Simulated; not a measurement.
# Nb2O4Na2, a composed functional: a self-consistent calculation at fixed positions

Program: an electronic-structure code (development build), plane waves with its own PAW datasets. The cell is strained, with displaced atoms. It was generated, and needn't be a real material.

## Input

Lengths are in Å, energies in eV and positions fractional. Keys for the starting density, mixing and convergence are left out.

```yaml
crystal:
  lattice:
    - [2.922643, -0.017924, 0.005898]
    - [-1.476844, 2.537905, 0.019998]
    - [0.023247, 0.104437, 11.511661]
  atoms:
    - { symbol: Nb, position: [0.646305, 0.314676, 0.253951] }
    - { symbol: Nb, position: [0.313118, 0.640477, 0.751408] }
    - { symbol: O, position: [0.300673, 0.677612, 0.134724] }
    - { symbol: O, position: [0.692133, 0.332402, 0.640327] }
    - { symbol: O, position: [0.349985, 0.648567, 0.351946] }
    - { symbol: O, position: [0.666093, 0.346981, 0.857864] }
    - { symbol: Na, position: [0.977415, 0.02458, 0.001681] }
    - { symbol: Na, position: [0.025103, 0.031965, 0.499221] }
kpoints:
  mp_grid: { grid: [7, 7, 2], shift: [0.5, 0.0, 0.0] }
magnetization:
  spin_polarized: false
scf:
  occupations: { method: fermi_dirac }
  lower_state_search: "off"
hamiltonian:
  pseudopotentials: { kind: paw }
  xc: { exchange: { pbe: 0.3, slater: 0.7 }, correlation: lda }
basis:
  ecutwfc: 420
```

## Result

- Free energy: -14183.2923 eV per cell, -1772.9115 eV per atom (its zero depends on the PAW datasets)
- Energy extrapolated to zero smearing: -14183.2922 eV per cell
- Valence electrons: 68
- k-points at the start of the run: 50
- Spin: not polarised

Electrons near each atom are the smooth valence density's integral over a sphere (radii in Å: Nb 1.40, O 0.95, Na 1.40). The spheres may overlap, only waves up to 11 Å⁻¹ are summed, and the values aren't ionic charges.

| Atom | Electrons |
|---|---|
| Nb 1 | 12.06 |
| Nb 2 | 12.02 |
| O 3 | 5.73 |
| O 4 | 5.77 |
| O 5 | 5.86 |
| O 6 | 5.80 |
| Na 7 | 8.63 |
| Na 8 | 8.57 |

Long-wave Fourier components of the smooth valence density, as the integral over the cell of the density times exp(-iG·r), in electrons:

| h k l | d, Å | Re | Im |
|---|---|---|---|
| 0 0 1 | 11.510 | 0.16 | -0.12 |
| 0 0 2 | 5.755 | -9.66 | 0.35 |
| 0 0 3 | 3.837 | 0.92 | -0.29 |
| 0 0 4 | 2.877 | 10.2 | -2.58 |
| 1 -1 0 | 2.544 | -1.31 | 2.04 |
| 0 1 0 | 2.529 | -1.69 | -2.92 |
| 1 0 0 | 2.517 | -0.02 | -0.61 |
| 1 -1 -1 | 2.487 | -1.48 | 1.07 |
| 1 -1 1 | 2.481 | -0.14 | 0.82 |
| 0 1 1 | 2.479 | 1.29 | -0.43 |
| 1 0 1 | 2.465 | -1.22 | 2.14 |
| 0 1 -1 | 2.460 | -0.98 | 2.46 |
| 1 0 -1 | 2.452 | 1.82 | -0.31 |
| 1 -1 -2 | 2.332 | 17.6 | -0.25 |

This state isn't known to be the ground state.
